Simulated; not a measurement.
# EuCl2Mo2, r2SCAN: a self-consistent calculation at fixed positions

Program: an electronic-structure code (development build), plane waves with its own PAW datasets. The cell is disordered. It was generated, and needn't be a real material.

## Input

Lengths are in Å, energies in eV and positions fractional. Keys for the starting density, mixing and convergence are left out.

```yaml
crystal:
  lattice:
    - [4.761774, -0.420355, 0.479211]
    - [0.046832, 5.409083, 0.084144]
    - [-0.046188, 0.472153, 5.270098]
  atoms:
    - { symbol: Eu, position: [0.852466, 0.970063, 0.632959] }
    - { symbol: Cl, position: [0.118348, 0.690848, 0.186415] }
    - { symbol: Cl, position: [0.761865, 0.464736, 0.970337] }
    - { symbol: Mo, position: [0.231886, 0.206519, 0.077334] }
    - { symbol: Mo, position: [0.44774, 0.45579, 0.533189] }
kpoints:
  mp_grid: { grid: [4, 4, 4], shift: [0.5, 0.5, 0.0] }
magnetization:
  spin_polarized: false
scf:
  occupations: { method: fermi_dirac }
  lower_state_search: standard
hamiltonian:
  pseudopotentials: { kind: paw }
  xc: r2scan
basis:
  ecutwfc: 500
```

## Result

- Free energy: -20870.2725 eV per cell, -4174.0545 eV per atom (its zero depends on the PAW datasets)
- Energy extrapolated to zero smearing: -20870.1065 eV per cell
- Valence electrons: 59
- k-points at the start of the run: 32
- Spin: not polarised

Electrons near each atom are the smooth valence density's integral over a sphere (radii in Å: Eu 1.40, Cl 1.28, Mo 1.40). The spheres may overlap, only waves up to 11 Å⁻¹ are summed, and the values aren't ionic charges.

| Atom | Electrons |
|---|---|
| Eu 1 | 14.62 |
| Cl 2 | 6.24 |
| Cl 3 | 6.24 |
| Mo 4 | 12.21 |
| Mo 5 | 12.20 |

Long-wave Fourier components of the smooth valence density, as its integral over the cell times exp(-iG·r), in electrons:

| h k l | d, Å | Re | Im |
|---|---|---|---|
| 0 1 0 | 5.360 | -1.92 | -7.66 |
| 0 0 1 | 5.240 | -2.65 | 3.10 |
| 1 0 0 | 4.770 | 3.04 | -2.25 |
| 0 1 1 | 3.976 | -2.69 | -0.21 |
| 1 -1 0 | 3.727 | 21.6 | 0.36 |
| 1 0 1 | 3.700 | -7.26 | -8.33 |
| 0 1 -1 | 3.554 | -0.24 | -11.5 |
| 1 1 0 | 3.419 | 5.68 | 11.0 |
| 1 0 -1 | 3.376 | 18.8 | -7.45 |
| 1 1 1 | 3.062 | -19.5 | -8.35 |
| 1 -1 -1 | 3.046 | -1.53 | -15.9 |
| 1 -1 1 | 3.029 | -14.1 | -3.62 |
| 1 1 -1 | 2.699 | -7.96 | -19.1 |
| 0 2 0 | 2.680 | 8.16 | 2.44 |

This state isn't known to be the ground state.
